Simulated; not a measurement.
# F6IrSn, r2SCAN: a self-consistent calculation at fixed positions

Program: an electronic-structure code (development build), plane waves with its own PAW datasets. The cell is a known structure type with other elements put in, then strained and with its atoms displaced. It was generated, and needn't be a real material.

## Input

Lengths are in Å, energies in eV and positions fractional. Keys for the starting density, mixing and convergence are left out.

```yaml
crystal:
  lattice:
    - [5.279825, 0.020242, -0.022965]
    - [-2.622383, 4.527879, 0.004869]
    - [-0.032154, -3.032136, 4.678185]
  atoms:
    - { symbol: F, position: [0.410664, 0.208228, 0.240012] }
    - { symbol: F, position: [0.019529, 0.445398, 0.247186] }
    - { symbol: F, position: [0.788786, 0.785282, 0.244488] }
    - { symbol: F, position: [0.565346, 0.780973, 0.755249] }
    - { symbol: F, position: [0.969261, 0.548486, 0.741606] }
    - { symbol: F, position: [0.175476, 0.176949, 0.743902] }
    - { symbol: Ir, position: [0.50921, 0.00391, 0.507043] }
    - { symbol: Sn, position: [0.998701, 0.005856, 0.019328] }
kpoints:
  mp_grid: { grid: [4, 5, 4], shift: [0.5, 0.5, 0.0] }
magnetization:
  spin_polarized: false
scf:
  occupations: { method: fermi_dirac, width: 0.0143 }
  lower_state_search: "off"
hamiltonian:
  pseudopotentials: { kind: paw }
  xc: r2scan
basis:
  ecutwfc: 500
```

## Result

- Free energy: -22841.5735 eV per cell, -2855.1967 eV per atom (its zero depends on the PAW datasets)
- Energy extrapolated to zero smearing: -22841.5690 eV per cell
- Valence electrons: 73
- k-points at the start of the run: 40
- Spin: not polarised

Electrons near each atom are the smooth valence density's integral over a sphere (radii in Å: F 0.96, Ir 1.40, Sn 1.40). The spheres may overlap, only waves up to 11 Å⁻¹ are summed, and the values aren't ionic charges.

| Atom | Electrons |
|---|---|
| F 1 | 6.72 |
| F 2 | 6.70 |
| F 3 | 6.68 |
| F 4 | 6.68 |
| F 5 | 6.68 |
| F 6 | 6.66 |
| Ir 7 | 15.16 |
| Sn 8 | 12.45 |

Long-wave Fourier components of the smooth valence density, as its integral over the cell times exp(-iG·r), in electrons:

| h k l | d, Å | Re | Im |
|---|---|---|---|
| 0 0 1 | 4.674 | -2.40 | -0.63 |
| 1 0 0 | 4.341 | 3.04 | 0.90 |
| 1 -1 0 | 4.334 | 2.00 | 0.75 |
| 0 1 -1 | 4.321 | 1.99 | -0.22 |
| 1 0 -1 | 3.849 | 16.6 | 0.48 |
| 1 -1 1 | 3.805 | 15.1 | -1.96 |
| 0 1 0 | 3.804 | 16.4 | -0.29 |
| 1 -1 -1 | 2.785 | 22.2 | 1.71 |
| 0 1 -2 | 2.778 | 21.3 | 1.48 |
| 1 0 1 | 2.771 | 19.1 | -0.95 |
| 2 -1 0 | 2.640 | 4.62 | -1.25 |
| 1 1 -1 | 2.634 | 3.47 | -1.65 |
| 1 -2 1 | 2.616 | -0.34 | -0.13 |
| 1 0 -2 | 2.401 | -5.21 | 2.02 |

This state isn't known to be the ground state.
